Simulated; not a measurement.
# Pd3Y3In3, r2SCAN: a self-consistent calculation at fixed positions

Program: an electronic-structure code (development build), plane waves with its own PAW datasets. The cell is a known structure type with other elements put in, at an estimated volume. It was generated, and needn't be a real material.

## Input

Lengths are in Å, energies in eV and positions fractional. Keys for the starting density, mixing and convergence are left out.

```yaml
crystal:
  lattice:
    - [3.748083, 6.491869, 0.0]
    - [-3.748083, 6.491869, 0.0]
    - [0.0, 0.0, 3.808025]
  atoms:
    - { symbol: Pd, position: [0.3333, 0.3334, 0.0] }
    - { symbol: Pd, position: [0.6667, 0.6666, 0.0] }
    - { symbol: "Y", position: [0.585, 0.415, 0.5] }
    - { symbol: "Y", position: [0.415, 0.0, 0.5] }
    - { symbol: "Y", position: [0.0, 0.585, 0.5] }
    - { symbol: Pd, position: [0.0, 0.0, 0.5] }
    - { symbol: In, position: [0.245, 0.755, 0.0] }
    - { symbol: In, position: [0.755, 0.0, 0.0] }
    - { symbol: In, position: [0.0, 0.245, 0.0] }
kpoints:
  mp_grid: { grid: [3, 3, 5], shift: [0.0, 0.0, 0.5] }
magnetization:
  spin_polarized: false
scf:
  occupations: { method: cold, width: 0.2704 }
  lower_state_search: "off"
hamiltonian:
  pseudopotentials: { kind: paw }
  xc: r2scan
basis:
  ecutwfc: 500
```

## Result

- Free energy: -49379.7999 eV per cell, -5486.6444 eV per atom (its zero depends on the PAW datasets)
- Energy extrapolated to zero smearing: -49379.8024 eV per cell
- Valence electrons: 126
- k-points at the start of the run: 12
- Spin: not polarised

Electrons near each atom are the smooth valence density's integral over a sphere (radii in Å: Pd 1.40, Y 1.40, In 1.40). The spheres may overlap, only waves up to 11 Å⁻¹ are summed, and the values aren't ionic charges.

| Atom | Electrons |
|---|---|
| Pd 1 | 17.45 |
| Pd 2 | 17.45 |
| Y 3 | 8.87 |
| Y 4 | 8.87 |
| Y 5 | 8.87 |
| Pd 6 | 17.63 |
| In 7 | 11.68 |
| In 8 | 11.69 |
| In 9 | 11.68 |

Long-wave Fourier components of the smooth valence density, as its integral over the cell times exp(-iG·r), in electrons:

| h k l | d, Å | Re | Im |
|---|---|---|---|
| 0 1 0 | 6.492 | 5.51 | 0.00 |
| 1 1 0 | 6.492 | 5.53 | 0.00 |
| 1 0 0 | 6.492 | 5.53 | 0.00 |
| 0 0 1 | 3.808 | 21.1 | 0.00 |
| 1 2 0 | 3.748 | 24.1 | 5.05 |
| 1 -1 0 | 3.748 | 24.1 | 5.05 |
| 2 1 0 | 3.748 | 24.1 | -5.05 |
| 0 1 1 | 3.285 | -12.3 | 0.00 |
| 0 1 -1 | 3.285 | -12.3 | 0.00 |
| 1 1 1 | 3.285 | -12.3 | 0.00 |
| 1 1 -1 | 3.285 | -12.3 | 0.00 |
| 1 0 1 | 3.285 | -12.3 | 0.00 |
| 1 0 -1 | 3.285 | -12.3 | 0.00 |
| 0 2 0 | 3.246 | 3.09 | 0.00 |

This state isn't known to be the ground state.
